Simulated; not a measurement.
# O8Mo2Cu2, PBE +U: a self-consistent calculation at fixed positions

Program: an electronic-structure code (development build), plane waves with its own PAW datasets. The cell matches entry 1535336 of the Crystallography Open Database, at 0.978 times its volume per atom.

## Input

Lengths are in Å, energies in eV and positions fractional. Keys for the starting density, mixing and convergence are left out.

```yaml
crystal:
  lattice:
    - [4.70148589, 0.0, 0.0]
    - [-0.21541115, 4.831078, 0.0]
    - [-0.91208787, 0.06436924, 5.74796006]
  atoms:
    - { symbol: O, position: [0.7872, 0.5738, 0.3783] }
    - { symbol: O, position: [0.2128, 0.4262, 0.6217] }
    - { symbol: Mo, position: [0.03598, 0.25649, 0.32487] }
    - { symbol: Mo, position: [0.96402, 0.74351, 0.67513] }
    - { symbol: O, position: [0.2202, 0.953, 0.4055] }
    - { symbol: O, position: [0.7798, 0.047, 0.5945] }
    - { symbol: Cu, position: [0.48962, 0.24404, 0.84441] }
    - { symbol: Cu, position: [0.51038, 0.75596, 0.15559] }
    - { symbol: O, position: [0.2496, 0.4282, 0.1465] }
    - { symbol: O, position: [0.7504, 0.5718, 0.8535] }
    - { symbol: O, position: [0.7348, 0.1009, 0.1212] }
    - { symbol: O, position: [0.2652, 0.8991, 0.8788] }
kpoints:
  mp_grid: { grid: [4, 4, 3], shift: [0.5, 0.5, 0.0] }
magnetization:
  spin_polarized: true
scf:
  occupations: { method: fermi_dirac }
hamiltonian:
  pseudopotentials: { kind: paw }
  xc: pbe
  hubbard:
    projectors: all-electron-ortho-atomic
    sites: [{ species: Cu, l: d, u: 6.24, j: 0.5 }]
basis:
  ecutwfc: 420
```

## Result

- Free energy: -27697.3666 eV per cell, -2308.1139 eV per atom (its zero depends on the PAW datasets)
- Energy extrapolated to zero smearing: -27697.3665 eV per cell
- Valence electrons: 114
- k-points at the start of the run: 24 (the crystal's symmetry wasn't imposed)
- Spin: collinear
- Total spin moment of the cell: about 0.0 μB

Electrons near each atom are the smooth valence density's integral over a sphere (radii in Å: O 0.95, Mo 1.40, Cu 1.40). The spheres may overlap, only waves up to 11 Å⁻¹ are summed, and the values aren't ionic charges. The spin moments are the program's own, from other spheres that don't overlap.

| Atom | Electrons | Spin moment, μB |
|---|---|---|
| O 1 | 5.78 | -0.04 |
| O 2 | 5.78 | 0.04 |
| Mo 3 | 14.19 | -0.01 |
| Mo 4 | 14.19 | 0.01 |
| O 5 | 5.75 | 0.00 |
| O 6 | 5.75 | 0.00 |
| Cu 7 | 18.95 | 0.67 |
| Cu 8 | 18.95 | -0.67 |
| O 9 | 5.79 | -0.03 |
| O 10 | 5.79 | 0.03 |
| O 11 | 5.76 | -0.01 |
| O 12 | 5.76 | 0.01 |

Long-wave Fourier components of the smooth valence density, as the integral over the cell of the density times exp(-iG·r), in electrons:

| h k l | d, Å | Re | Im |
|---|---|---|---|
| 0 0 1 | 5.748 | 6.55 | 0.00 |
| 0 1 0 | 4.831 | 0.07 | 0.00 |
| 1 0 0 | 4.639 | -9.54 | 0.00 |
| 1 0 -1 | 3.922 | -28.0 | 0.00 |
| 0 1 1 | 3.719 | 7.01 | 0.00 |
| 0 1 -1 | 3.678 | -7.14 | 0.00 |
| 1 -1 0 | 3.419 | 2.94 | 0.00 |
| 1 0 1 | 3.363 | -29.3 | 0.00 |
| 1 1 0 | 3.278 | -8.36 | 0.00 |
| 1 -1 -1 | 3.111 | -41.3 | 0.00 |
| 1 1 -1 | 2.982 | 35.8 | 0.00 |
| 0 0 2 | 2.874 | -17.4 | 0.00 |
| 1 -1 1 | 2.792 | 31.9 | 0.00 |
| 1 1 1 | 2.729 | -30.4 | 0.00 |

This state isn't known to be the ground state.
